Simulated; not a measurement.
# Sb2Au2Na4, a composed functional: a self-consistent calculation at fixed positions

Program: an electronic-structure code (development build), plane waves with its own PAW datasets. The cell is a known structure type with other elements put in, at an estimated volume, with no exact symmetry. It was generated, and needn't be a real material.

## Input

Lengths are in Å, energies in eV and positions fractional. Keys for the starting density, mixing and convergence are left out.

```yaml
crystal:
  lattice:
    - [4.77926477, 3.89523103, 0.03023708]
    - [4.73407375, -3.83977798, -0.01536519]
    - [-0.00936153, -0.03522375, -5.98425663]
  atoms:
    - { symbol: Sb, position: [0.225618, 0.766529, 0.751131] }
    - { symbol: Sb, position: [0.822866, 0.209543, 0.23329] }
    - { symbol: Au, position: [0.488049, 0.479854, 0.961453] }
    - { symbol: Au, position: [0.492252, 0.505645, 0.467829] }
    - { symbol: Na, position: [0.646094, 0.872467, 0.792383] }
    - { symbol: Na, position: [0.372405, 0.011738, 0.200028] }
    - { symbol: Na, position: [0.01413, 0.631786, 0.208724] }
    - { symbol: Na, position: [0.981527, 0.295124, 0.764525] }
kpoints:
  mp_grid: { grid: [2, 2, 2], shift: [0, 0, 0] }
magnetization:
  spin_polarized: false
scf:
  occupations: { method: fermi_dirac, width: 0.0161 }
hamiltonian:
  pseudopotentials: { kind: paw }
  xc: { preset: r2scan0, exx: 0.057 }
basis:
  ecutwfc: 500
```

## Result

The hybrid ran on the mesh above. Its free energy and density were then corrected to a 3×3×3 mesh, by adding the change that an r2SCAN run showed between the two meshes.

- Free energy: -45281.5360 eV per cell, -5660.1920 eV per atom (its zero depends on the PAW datasets)
- Valence electrons: 104
- k-points at the start of the run: 8
- Spin: not polarised

Electrons near each atom are the smooth valence density's integral over a sphere (radii in Å: Sb 1.40, Au 1.40, Na 1.40). The spheres may overlap, only waves up to 11 Å⁻¹ are summed, and the values aren't ionic charges.

| Atom | Electrons |
|---|---|
| Sb 1 | 13.31 |
| Sb 2 | 13.14 |
| Au 3 | 17.94 |
| Au 4 | 17.83 |
| Na 5 | 8.28 |
| Na 6 | 8.20 |
| Na 7 | 8.24 |
| Na 8 | 8.22 |

Long-wave Fourier components of the smooth valence density, as the integral over the cell of the density times exp(-iG·r), in electrons:

| h k l | d, Å | Re | Im |
|---|---|---|---|
| 1 0 0 | 6.036 | -20.1 | -2.40 |
| 0 0 1 | 5.984 | 8.72 | 1.04 |
| 0 1 0 | 5.967 | -22.8 | 2.20 |
| 1 1 0 | 4.756 | 35.1 | -4.22 |
| 1 0 -1 | 4.273 | -8.68 | 3.50 |
| 0 1 1 | 4.241 | -12.1 | -2.88 |
| 1 0 1 | 4.226 | 9.59 | -2.66 |
| 0 1 -1 | 4.210 | 17.5 | 0.04 |
| 1 -1 0 | 3.867 | -2.21 | 8.21 |
| 1 1 -1 | 3.729 | -7.99 | -0.18 |
| 1 1 1 | 3.718 | 0.01 | 3.81 |
| 1 -1 -1 | 3.265 | 9.56 | -7.28 |
| 1 -1 1 | 3.231 | -16.7 | 4.41 |
| 2 0 0 | 3.018 | 20.6 | 7.94 |

This state isn't known to be the ground state.
